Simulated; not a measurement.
# Si4Nb4Ir4, r2SCAN: a self-consistent calculation at fixed positions

Program: an electronic-structure code (development build), plane waves with its own PAW datasets. The cell is strained, with displaced atoms. It was generated, and needn't be a real material.

## Input

Lengths are in Å, energies in eV and positions fractional. Keys for the starting density, mixing and convergence are left out.

```yaml
crystal:
  lattice:
    - [6.37175, 0.019469, 0.065431]
    - [0.011521, 3.951398, 0.009027]
    - [0.07425, 0.017311, 7.139539]
  atoms:
    - { symbol: Si, position: [0.737566, 0.243605, 0.356673] }
    - { symbol: Si, position: [0.749962, 0.783582, 0.853036] }
    - { symbol: Si, position: [0.24781, 0.217927, 0.136833] }
    - { symbol: Si, position: [0.270002, 0.739138, 0.615237] }
    - { symbol: Nb, position: [0.968604, 0.245211, 0.673596] }
    - { symbol: Nb, position: [0.52254, 0.747231, 0.193297] }
    - { symbol: Nb, position: [0.469217, 0.236331, 0.826849] }
    - { symbol: Nb, position: [0.027227, 0.773803, 0.332504] }
    - { symbol: Ir, position: [0.351901, 0.266748, 0.440319] }
    - { symbol: Ir, position: [0.155212, 0.781121, 0.94816] }
    - { symbol: Ir, position: [0.860683, 0.227914, 0.0672] }
    - { symbol: Ir, position: [0.62265, 0.742538, 0.543598] }
kpoints:
  mp_grid: { grid: [3, 5, 3], shift: [0.0, 0.0, 0.5] }
magnetization:
  spin_polarized: false
scf:
  occupations: { method: gaussian, width: 0.1443 }
  lower_state_search: "off"
hamiltonian:
  pseudopotentials: { kind: paw }
  xc: r2scan
basis:
  ecutwfc: 500
```

## Result

- Free energy: -68614.5380 eV per cell, -5717.8782 eV per atom (its zero depends on the PAW datasets)
- Energy extrapolated to zero smearing: -68614.5187 eV per cell
- Valence electrons: 136
- k-points at the start of the run: 23
- Spin: not polarised

Electrons near each atom are the smooth valence density's integral over a sphere (radii in Å: Si 1.40, Nb 1.40, Ir 1.40). The spheres may overlap, only waves up to 11 Å⁻¹ are summed, and the values aren't ionic charges.

| Atom | Electrons |
|---|---|
| Si 1 | 4.35 |
| Si 2 | 3.93 |
| Si 3 | 4.33 |
| Si 4 | 4.35 |
| Nb 5 | 11.26 |
| Nb 6 | 11.42 |
| Nb 7 | 11.33 |
| Nb 8 | 11.38 |
| Ir 9 | 16.56 |
| Ir 10 | 16.29 |
| Ir 11 | 16.36 |
| Ir 12 | 16.51 |

Long-wave Fourier components of the smooth valence density, as the integral over the cell of the density times exp(-iG·r), in electrons:

| h k l | d, Å | Re | Im |
|---|---|---|---|
| 0 0 1 | 7.138 | -2.50 | -3.51 |
| 1 0 0 | 6.371 | -2.32 | -2.76 |
| 1 0 1 | 4.803 | 16.3 | -0.58 |
| 1 0 -1 | 4.705 | 14.5 | -0.20 |
| 0 1 0 | 3.951 | 5.22 | -0.14 |
| 0 0 2 | 3.569 | 15.2 | 1.81 |
| 0 1 1 | 3.464 | 13.1 | -1.34 |
| 0 1 -1 | 3.450 | -2.69 | -1.70 |
| 1 1 0 | 3.367 | 5.34 | -2.68 |
| 1 -1 0 | 3.349 | 2.95 | 2.37 |
| 2 0 0 | 3.185 | 13.3 | 1.30 |
| 1 0 2 | 3.142 | 19.7 | -4.85 |
| 1 0 -2 | 3.087 | -19.8 | 0.33 |
| 1 1 1 | 3.063 | 24.5 | -0.97 |

This state isn't known to be the ground state.
